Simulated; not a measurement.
# Ag2Mn2S4, r2SCAN: a self-consistent calculation at fixed positions

Program: an electronic-structure code (development build), plane waves with its own PAW datasets. The cell is a known structure type with other elements put in, then strained and with its atoms displaced. It was generated, and needn't be a real material.

## Input

Lengths are in Å, energies in eV and positions fractional. Keys for the starting density, mixing and convergence are left out.

```yaml
crystal:
  lattice:
    - [0.044473, 5.64918, -0.073555]
    - [5.151844, 0.044473, -0.018957]
    - [2.617069, 2.920203, -5.338938]
  atoms:
    - { symbol: Ag, position: [0.01666, 0.97538, 0.007669] }
    - { symbol: Ag, position: [0.746597, 0.244746, 0.503955] }
    - { symbol: Mn, position: [0.50018, 0.480503, 0.995747] }
    - { symbol: Mn, position: [0.263327, 0.753227, 0.492391] }
    - { symbol: S, position: [0.374252, 0.397407, 0.765352] }
    - { symbol: S, position: [0.577015, 0.110501, 0.248666] }
    - { symbol: S, position: [0.865489, 0.832009, 0.759103] }
    - { symbol: S, position: [0.158452, 0.609605, 0.25317] }
kpoints:
  mp_grid: { grid: [4, 4, 4], shift: [0.0, 0.0, 0.5] }
magnetization:
  spin_polarized: false
scf:
  occupations: { method: fermi_dirac, width: 0.0383 }
  lower_state_search: "off"
hamiltonian:
  pseudopotentials: { kind: paw }
  xc: r2scan
basis:
  ecutwfc: 500
```

## Result

- Free energy: -26639.9717 eV per cell, -3329.9965 eV per atom (its zero depends on the PAW datasets)
- Energy extrapolated to zero smearing: -26639.9576 eV per cell
- Valence electrons: 92
- k-points at the start of the run: 32
- Spin: not polarised

Electrons near each atom are the smooth valence density's integral over a sphere (radii in Å: Ag 1.40, Mn 1.40, S 1.32). The spheres may overlap, only waves up to 11 Å⁻¹ are summed, and the values aren't ionic charges.

| Atom | Electrons |
|---|---|
| Ag 1 | 18.21 |
| Ag 2 | 18.18 |
| Mn 3 | 15.04 |
| Mn 4 | 14.85 |
| S 5 | 5.60 |
| S 6 | 5.65 |
| S 7 | 5.51 |
| S 8 | 5.57 |

Long-wave Fourier components of the smooth valence density, as its integral over the cell times exp(-iG·r), in electrons:

| h k l | d, Å | Re | Im |
|---|---|---|---|
| 0 0 1 | 5.291 | 0.66 | -0.68 |
| 1 0 1 | 5.038 | 1.39 | -4.74 |
| 1 0 0 | 4.928 | 0.05 | 0.13 |
| 0 1 1 | 4.644 | 2.14 | 1.59 |
| 0 1 0 | 4.619 | 2.52 | -1.13 |
| 1 1 1 | 3.837 | -0.20 | 2.81 |
| 1 -1 0 | 3.775 | -0.41 | -4.15 |
| 1 1 2 | 3.141 | 47.5 | -9.61 |
| 1 -1 1 | 3.092 | 47.1 | 5.13 |
| 1 1 0 | 3.072 | 45.3 | 12.0 |
| 1 -1 -1 | 3.055 | 46.1 | -15.8 |
| 1 0 2 | 3.028 | 3.81 | 0.00 |
| 1 0 -1 | 2.956 | 5.11 | -3.54 |
| 0 1 2 | 2.920 | 2.04 | -4.31 |

This state isn't known to be the ground state.
